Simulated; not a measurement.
# Au2Ag2Te4, LDA: a self-consistent calculation at fixed positions

Program: an electronic-structure code (development build), plane waves with its own PAW datasets. The cell is strained, with displaced atoms. It was generated, and needn't be a real material.

## Input

Lengths are in Å, energies in eV and positions fractional. Keys for the starting density, mixing and convergence are left out.

```yaml
crystal:
  lattice:
    - [5.341339, 0.011551, 0.100249]
    - [0.009962, 4.36515, -0.076046]
    - [0.150912, -0.127971, 7.253254]
  atoms:
    - { symbol: Au, position: [0.000398, 0.044341, 0.950247] }
    - { symbol: Au, position: [0.006506, 0.02535, 0.486293] }
    - { symbol: Ag, position: [0.49531, 0.560278, 0.016051] }
    - { symbol: Ag, position: [0.501171, 0.452262, 0.514363] }
    - { symbol: Te, position: [0.623898, 0.982256, 0.291388] }
    - { symbol: Te, position: [0.411708, 0.918012, 0.708636] }
    - { symbol: Te, position: [0.135737, 0.523462, 0.265141] }
    - { symbol: Te, position: [0.947061, 0.480467, 0.7717] }
kpoints:
  mp_grid: { grid: [4, 4, 3], shift: [0.5, 0.0, 0.5] }
magnetization:
  spin_polarized: false
scf:
  occupations: { method: fermi_dirac }
  lower_state_search: "off"
hamiltonian:
  pseudopotentials: { kind: paw }
  xc: lda
basis:
  ecutwfc: 420
```

## Result

- Free energy: -67951.4815 eV per cell, -8493.9352 eV per atom (its zero depends on the PAW datasets)
- Energy extrapolated to zero smearing: -67951.4044 eV per cell
- Valence electrons: 140
- k-points at the start of the run: 24
- Spin: not polarised

Electrons near each atom are the smooth valence density's integral over a sphere (radii in Å: Au 1.40, Ag 1.40, Te 1.40). The spheres may overlap, only waves up to 11 Å⁻¹ are summed, and the values aren't ionic charges.

| Atom | Electrons |
|---|---|
| Au 1 | 18.03 |
| Au 2 | 18.04 |
| Ag 3 | 18.12 |
| Ag 4 | 18.36 |
| Te 5 | 14.22 |
| Te 6 | 14.26 |
| Te 7 | 14.18 |
| Te 8 | 14.32 |

Long-wave Fourier components of the smooth valence density, as its integral over the cell times exp(-iG·r), in electrons:

| h k l | d, Å | Re | Im |
|---|---|---|---|
| 0 0 1 | 7.246 | -7.55 | 3.58 |
| 1 0 0 | 5.338 | -0.19 | -4.37 |
| 1 0 1 | 4.381 | 6.27 | 6.14 |
| 0 1 0 | 4.363 | -1.46 | 2.27 |
| 1 0 -1 | 4.218 | 3.64 | -4.30 |
| 0 1 -1 | 3.797 | -7.14 | 4.31 |
| 0 1 1 | 3.681 | -5.46 | 7.70 |
| 0 0 2 | 3.623 | 12.3 | 9.76 |
| 1 1 0 | 3.387 | 23.0 | -5.40 |
| 1 -1 0 | 3.369 | 15.9 | 18.5 |
| 1 -1 1 | 3.118 | 18.0 | 5.01 |
| 1 1 -1 | 3.071 | -24.5 | -11.4 |
| 1 1 1 | 3.066 | 27.4 | -7.69 |
| 1 0 2 | 3.054 | -10.9 | 19.9 |

This state isn't known to be the ground state.
